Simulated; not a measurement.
# Gd6Se2O6, PBE: a self-consistent calculation at fixed positions

Program: an electronic-structure code (development build), plane waves with its own PAW datasets. The cell is disordered. It was generated, and needn't be a real material.

## Input

Lengths are in Å, energies in eV and positions fractional. Keys for the starting density, mixing and convergence are left out.

```yaml
crystal:
  lattice:
    - [6.325617, -0.212103, 0.047474]
    - [0.255424, 6.497381, -0.827009]
    - [-1.004387, 0.103006, 6.972799]
  atoms:
    - { symbol: Gd, position: [0.003543, 0.729333, 0.987719] }
    - { symbol: Gd, position: [0.559468, 0.580616, 0.685962] }
    - { symbol: Gd, position: [0.438092, 0.968192, 0.236018] }
    - { symbol: Gd, position: [0.475753, 0.464926, 0.207104] }
    - { symbol: Gd, position: [0.949821, 0.133243, 0.326538] }
    - { symbol: Gd, position: [0.022295, 0.645423, 0.457573] }
    - { symbol: Se, position: [0.836112, 0.1133, 0.855517] }
    - { symbol: Se, position: [0.41121, 0.151568, 0.622448] }
    - { symbol: O, position: [0.693784, 0.986967, 0.576495] }
    - { symbol: O, position: [0.068849, 0.345554, 0.890523] }
    - { symbol: O, position: [0.112206, 0.023233, 0.657727] }
    - { symbol: O, position: [0.631332, 0.897978, 0.937899] }
    - { symbol: O, position: [0.806342, 0.395483, 0.031732] }
    - { symbol: O, position: [0.338411, 0.348919, 0.855755] }
kpoints:
  mp_grid: { grid: [3, 3, 3], shift: [0.0, 0.0, 0.5] }
magnetization:
  spin_polarized: false
scf:
  occupations: { method: fermi_dirac }
  lower_state_search: "off"
hamiltonian:
  pseudopotentials: { kind: paw }
  xc: pbe
basis:
  ecutwfc: 420
```

## Result

- Free energy: -70289.0809 eV per cell, -5020.6486 eV per atom (its zero depends on the PAW datasets)
- Energy extrapolated to zero smearing: -70286.6343 eV per cell
- Valence electrons: 176
- k-points at the start of the run: 14
- Spin: not polarised

Electrons near each atom are the smooth valence density's integral over a sphere (radii in Å: Gd 1.40, Se 1.40, O 0.95). The spheres may overlap, only waves up to 11 Å⁻¹ are summed, and the values aren't ionic charges.

| Atom | Electrons |
|---|---|
| Gd 1 | 15.87 |
| Gd 2 | 15.82 |
| Gd 3 | 15.91 |
| Gd 4 | 15.85 |
| Gd 5 | 15.84 |
| Gd 6 | 15.83 |
| Se 7 | 15.00 |
| Se 8 | 15.04 |
| O 9 | 5.53 |
| O 10 | 5.44 |
| O 11 | 5.48 |
| O 12 | 5.54 |
| O 13 | 5.50 |
| O 14 | 5.49 |

Long-wave Fourier components of the smooth valence density, as its integral over the cell times exp(-iG·r), in electrons:

| h k l | d, Å | Re | Im |
|---|---|---|---|
| 0 0 1 | 6.933 | 1.60 | 4.64 |
| 0 1 0 | 6.510 | 9.61 | -7.42 |
| 1 0 0 | 6.271 | -0.74 | 8.36 |
| 0 1 -1 | 5.048 | -12.6 | 0.71 |
| 1 0 -1 | 5.001 | 15.1 | 11.4 |
| 1 -1 0 | 4.542 | 6.95 | -2.39 |
| 0 1 1 | 4.492 | -1.29 | 1.53 |
| 1 1 0 | 4.491 | 5.20 | 13.6 |
| 1 0 1 | 4.365 | -0.54 | 9.06 |
| 1 1 -1 | 4.118 | 12.6 | 8.70 |
| 1 -1 -1 | 3.829 | 0.34 | -5.03 |
| 1 -1 1 | 3.769 | -5.04 | 23.3 |
| 1 1 1 | 3.497 | 0.53 | -1.99 |
| 0 0 2 | 3.466 | -8.76 | 3.11 |

This state isn't known to be the ground state.
